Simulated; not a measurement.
# Au4Ga4, PBE: a self-consistent calculation at fixed positions

Program: an electronic-structure code (development build), plane waves with its own PAW datasets. The cell is strained, with displaced atoms. It was generated, and needn't be a real material.

## Input

Lengths are in Å, energies in eV and positions fractional. Keys for the starting density, mixing and convergence are left out.

```yaml
crystal:
  lattice:
    - [6.288397, -0.062039, 0.013051]
    - [-0.060779, 6.278544, -0.083999]
    - [0.00698, -0.045853, 3.387889]
  atoms:
    - { symbol: Au, position: [0.192597, 0.03155, 0.277752] }
    - { symbol: Au, position: [0.817927, 0.96486, 0.731696] }
    - { symbol: Au, position: [0.702979, 0.498743, 0.735152] }
    - { symbol: Au, position: [0.28973, 0.504161, 0.267101] }
    - { symbol: Ga, position: [0.590328, 0.186535, 0.206323] }
    - { symbol: Ga, position: [0.423562, 0.780327, 0.703794] }
    - { symbol: Ga, position: [0.087464, 0.307727, 0.7308] }
    - { symbol: Ga, position: [0.928221, 0.715053, 0.212381] }
kpoints:
  mp_grid: { grid: [3, 3, 5], shift: [0.5, 0.0, 0.0] }
magnetization:
  spin_polarized: false
scf:
  occupations: { method: fermi_dirac, width: 0.032 }
  lower_state_search: "off"
hamiltonian:
  pseudopotentials: { kind: paw }
  xc: pbe
basis:
  ecutwfc: 420
```

## Result

- Free energy: -67729.6169 eV per cell, -8466.2021 eV per atom (its zero depends on the PAW datasets)
- Energy extrapolated to zero smearing: -67729.6088 eV per cell
- Valence electrons: 128
- k-points at the start of the run: 23
- Spin: not polarised

Electrons near each atom are the smooth valence density's integral over a sphere (radii in Å: Au 1.40, Ga 1.40). The spheres may overlap, only waves up to 11 Å⁻¹ are summed, and the values aren't ionic charges.

| Atom | Electrons |
|---|---|
| Au 1 | 18.07 |
| Au 2 | 18.12 |
| Au 3 | 18.06 |
| Au 4 | 18.13 |
| Ga 5 | 12.11 |
| Ga 6 | 12.24 |
| Ga 7 | 12.46 |
| Ga 8 | 12.47 |

Long-wave Fourier components of the smooth valence density, as its integral over the cell times exp(-iG·r), in electrons:

| h k l | d, Å | Re | Im |
|---|---|---|---|
| 1 0 0 | 6.287 | 4.12 | -0.76 |
| 0 1 0 | 6.276 | -0.68 | 1.87 |
| 1 -1 0 | 4.486 | 13.6 | 1.88 |
| 1 1 0 | 4.399 | 3.71 | 2.11 |
| 0 0 1 | 3.387 | -5.38 | 0.29 |
| 2 0 0 | 3.144 | -18.8 | -1.63 |
| 0 2 0 | 3.138 | 16.1 | -0.93 |
| 0 1 -1 | 3.015 | 3.41 | 1.36 |
| 1 0 1 | 2.986 | -25.8 | 4.53 |
| 1 0 -1 | 2.977 | 26.8 | 5.30 |
| 0 1 1 | 2.948 | -4.45 | -4.58 |
| 2 -1 0 | 2.833 | 35.3 | -1.56 |
| 1 -2 0 | 2.830 | 0.98 | -4.70 |
| 2 1 0 | 2.789 | -28.1 | 4.32 |

This state isn't known to be the ground state.
